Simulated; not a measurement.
# SNO5YSr2, PBE: a self-consistent calculation at fixed positions

Program: an electronic-structure code (development build), plane waves with its own PAW datasets. The cell is a crystal's, with a point defect. It was generated, and needn't be a real material.

## Input

Lengths are in Å, energies in eV and positions fractional. Keys for the starting density, mixing and convergence are left out.

```yaml
crystal:
  lattice:
    - [-0.004158, 4.12798, 4.12292]
    - [4.198851, -0.065639, 4.184401]
    - [4.189792, 4.180402, -0.056579]
  atoms:
    - { symbol: S, position: [0.0167, 0.992149, 0.997738] }
    - { symbol: "N", position: [0.742669, 0.264707, 0.23582] }
    - { symbol: O, position: [0.245807, 0.743778, 0.256409] }
    - { symbol: O, position: [0.248501, 0.752228, 0.748166] }
    - { symbol: O, position: [0.743735, 0.245247, 0.750287] }
    - { symbol: O, position: [0.257457, 0.254829, 0.741023] }
    - { symbol: O, position: [0.742, 0.759335, 0.247937] }
    - { symbol: "Y", position: [0.495181, 0.495323, 0.499727] }
    - { symbol: Sr, position: [0.247311, 0.245509, 0.254181] }
    - { symbol: Sr, position: [0.741223, 0.745812, 0.752488] }
kpoints:
  mp_grid: { grid: [4, 4, 4], shift: [0.5, 0.5, 0.5] }
magnetization:
  spin_polarized: false
scf:
  occupations: { method: fermi_dirac }
  lower_state_search: "off"
hamiltonian:
  pseudopotentials: { kind: paw }
  xc: pbe
basis:
  ecutwfc: 420
```

## Result

- Free energy: -15062.0018 eV per cell, -1506.2002 eV per atom (its zero depends on the PAW datasets)
- Energy extrapolated to zero smearing: -15061.9104 eV per cell
- Valence electrons: 72
- k-points at the start of the run: 32
- Spin: not polarised

Electrons near each atom are the smooth valence density's integral over a sphere (radii in Å: S 1.32, N 1.02, O 0.95, Y 1.40, Sr 1.40). The spheres may overlap, only waves up to 11 Å⁻¹ are summed, and the values aren't ionic charges.

| Atom | Electrons |
|---|---|
| S 1 | 5.03 |
| N 2 | 4.60 |
| O 3 | 5.60 |
| O 4 | 5.57 |
| O 5 | 5.56 |
| O 6 | 5.61 |
| O 7 | 5.55 |
| Y 8 | 9.80 |
| Sr 9 | 7.94 |
| Sr 10 | 7.94 |

Long-wave Fourier components of the smooth valence density, as its integral over the cell times exp(-iG·r), in electrons:

| h k l | d, Å | Re | Im |
|---|---|---|---|
| 0 1 0 | 4.889 | -4.12 | 0.98 |
| 0 0 1 | 4.875 | -4.09 | 1.11 |
| 1 0 0 | 4.794 | -4.92 | -1.66 |
| 1 1 1 | 4.787 | -3.75 | 0.45 |
| 0 1 1 | 4.196 | 9.68 | 0.44 |
| 1 0 1 | 4.186 | 7.47 | 0.66 |
| 1 1 0 | 4.181 | 7.52 | 0.37 |
| 0 1 -1 | 3.001 | 6.68 | 0.16 |
| 1 -1 0 | 2.968 | 8.74 | -0.41 |
| 1 2 1 | 2.963 | 8.65 | 2.53 |
| 1 0 -1 | 2.960 | 8.69 | 1.33 |
| 1 1 2 | 2.959 | 8.71 | -0.05 |
| 2 1 1 | 2.917 | 6.25 | 0.57 |
| 1 -1 1 | 2.546 | -2.83 | -1.33 |

This state isn't known to be the ground state.
